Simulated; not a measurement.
# F8Ba2Cu2, a composed functional: a self-consistent calculation at fixed positions

Program: an electronic-structure code (development build), plane waves with its own PAW datasets. The cell matches entry 1534092 of the Crystallography Open Database, at 1.032 times its volume per atom.

## Input

Lengths are in Å, energies in eV and positions fractional. Keys for the starting density, mixing and convergence are left out.

```yaml
crystal:
  lattice:
    - [2.2617216, 7.06004785, 0.0]
    - [2.2617216, -7.06004785, 0.0]
    - [0.0, 0.0, -5.60983762]
  atoms:
    - { symbol: F, position: [0.9321, 0.0679, 0.965] }
    - { symbol: F, position: [0.0679, 0.9321, 0.465] }
    - { symbol: F, position: [0.4812, 0.5188, 0.6635] }
    - { symbol: F, position: [0.5188, 0.4812, 0.1635] }
    - { symbol: F, position: [0.302, 0.698, 0.7573] }
    - { symbol: F, position: [0.698, 0.302, 0.2573] }
    - { symbol: F, position: [0.3291, 0.6709, 0.245] }
    - { symbol: F, position: [0.6709, 0.3291, 0.745] }
    - { symbol: Ba, position: [0.137, 0.863, 0.0] }
    - { symbol: Ba, position: [0.863, 0.137, 0.5] }
    - { symbol: Cu, position: [0.4074, 0.5926, 0.9761] }
    - { symbol: Cu, position: [0.5926, 0.4074, 0.4761] }
kpoints:
  mp_grid: { grid: [4, 4, 3], shift: [0.0, 0.0, 0.5] }
magnetization:
  spin_polarized: false
scf:
  occupations: { method: fermi_dirac, width: 0.0401 }
  lower_state_search: "off"
hamiltonian:
  pseudopotentials: { kind: paw }
  xc:
    exchange: { pbe: { weight: 1.0, kappa: 1.194, mu: 0.1773 } }
    correlation: lda
basis:
  ecutwfc: 420
```

## Result

- Free energy: -31762.7462 eV per cell, -2646.8955 eV per atom (its zero depends on the PAW datasets)
- Energy extrapolated to zero smearing: -31762.7327 eV per cell
- Valence electrons: 114
- k-points at the start of the run: 14
- Spin: not polarised

Electrons near each atom are the smooth valence density's integral over a sphere (radii in Å: F 0.96, Ba 1.40, Cu 1.40). The spheres may overlap, only waves up to 11 Å⁻¹ are summed, and the values aren't ionic charges.

| Atom | Electrons |
|---|---|
| F 1 | 6.70 |
| F 2 | 6.70 |
| F 3 | 6.74 |
| F 4 | 6.74 |
| F 5 | 6.73 |
| F 6 | 6.73 |
| F 7 | 6.74 |
| F 8 | 6.74 |
| Ba 9 | 7.34 |
| Ba 10 | 7.34 |
| Cu 11 | 18.95 |
| Cu 12 | 18.95 |

Long-wave Fourier components of the smooth valence density, as its integral over the cell times exp(-iG·r), in electrons:

| h k l | d, Å | Re | Im |
|---|---|---|---|
| 1 -1 0 | 7.060 | 15.6 | 0.00 |
| 1 -1 1 | 4.392 | -6.20 | 26.9 |
| 1 -1 -1 | 4.392 | 6.20 | 26.9 |
| 0 1 0 | 4.308 | -30.8 | 0.00 |
| 1 0 0 | 4.308 | -30.8 | 0.00 |
| 2 -2 0 | 3.530 | -22.4 | 0.00 |
| 0 1 1 | 3.417 | -3.40 | 18.3 |
| 0 1 -1 | 3.417 | 3.40 | 18.3 |
| 1 0 1 | 3.417 | 3.40 | -18.3 |
| 1 0 -1 | 3.417 | -3.40 | -18.3 |
| 1 -2 0 | 3.261 | 12.1 | 0.00 |
| 2 -1 0 | 3.261 | 12.1 | 0.00 |
| 2 -2 1 | 2.988 | -9.29 | 30.1 |
| 2 -2 -1 | 2.988 | 9.29 | 30.1 |

This state isn't known to be the ground state.
